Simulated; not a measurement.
# H4Ge4, a composed functional: a self-consistent calculation at fixed positions

Program: an electronic-structure code (development build), plane waves with its own PAW datasets. The cell is a known structure type with other elements put in, at an estimated volume. It was generated, and needn't be a real material.

## Input

Lengths are in Å, energies in eV and positions fractional. Keys for the starting density, mixing and convergence are left out.

```yaml
crystal:
  lattice:
    - [5.689791, 0.0, 0.0]
    - [0.0, 5.082856, 0.0]
    - [0.0, 0.0, 3.161498]
  atoms:
    - { symbol: H, position: [0.192, 0.01, 0.25] }
    - { symbol: H, position: [0.808, 0.99, 0.75] }
    - { symbol: H, position: [0.692, 0.49, 0.75] }
    - { symbol: H, position: [0.308, 0.51, 0.25] }
    - { symbol: Ge, position: [0.59, 0.185, 0.25] }
    - { symbol: Ge, position: [0.41, 0.815, 0.75] }
    - { symbol: Ge, position: [0.09, 0.315, 0.75] }
    - { symbol: Ge, position: [0.91, 0.685, 0.25] }
kpoints:
  mp_grid: { grid: [3, 4, 6], shift: [0.5, 0.0, 0.5] }
magnetization:
  spin_polarized: false
scf:
  occupations: { method: fermi_dirac, width: 0.0117 }
  lower_state_search: "off"
hamiltonian:
  pseudopotentials: { kind: paw }
  xc: { exchange: r2scan, correlation: pbesol }
basis:
  ecutwfc: 500
```

## Result

- Free energy: -17290.1056 eV per cell, -2161.2632 eV per atom (its zero depends on the PAW datasets)
- Energy extrapolated to zero smearing: -17290.1044 eV per cell
- Valence electrons: 60
- k-points at the start of the run: 18
- Spin: not polarised

Electrons near each atom are the smooth valence density's integral over a sphere (radii in Å: H 0.66, Ge 1.40). The spheres may overlap, only waves up to 11 Å⁻¹ are summed, and the values aren't ionic charges.

| Atom | Electrons |
|---|---|
| H 1 | 0.59 |
| H 2 | 0.59 |
| H 3 | 0.59 |
| H 4 | 0.59 |
| Ge 5 | 12.75 |
| Ge 6 | 12.75 |
| Ge 7 | 12.75 |
| Ge 8 | 12.75 |

Long-wave Fourier components of the smooth valence density, as its integral over the cell times exp(-iG·r), in electrons:

| h k l | d, Å | Re | Im |
|---|---|---|---|
| 1 1 0 | 3.791 | -13.4 | 0.00 |
| 1 -1 0 | 3.791 | -13.4 | 0.00 |
| 2 0 0 | 2.845 | 14.0 | 0.00 |
| 1 0 1 | 2.764 | 17.2 | 0.00 |
| 1 0 -1 | 2.764 | -17.2 | 0.00 |
| 0 2 0 | 2.541 | -21.3 | 0.00 |
| 2 1 0 | 2.482 | -28.5 | 0.00 |
| 2 -1 0 | 2.482 | 28.5 | 0.00 |
| 1 1 1 | 2.428 | 26.0 | 0.00 |
| 1 1 -1 | 2.428 | -26.0 | 0.00 |
| 1 -1 1 | 2.428 | -26.0 | 0.00 |
| 1 -1 -1 | 2.428 | 26.0 | 0.00 |
| 1 2 0 | 2.321 | 12.4 | 0.00 |
| 1 -2 0 | 2.321 | -12.4 | 0.00 |

This state isn't known to be the ground state.
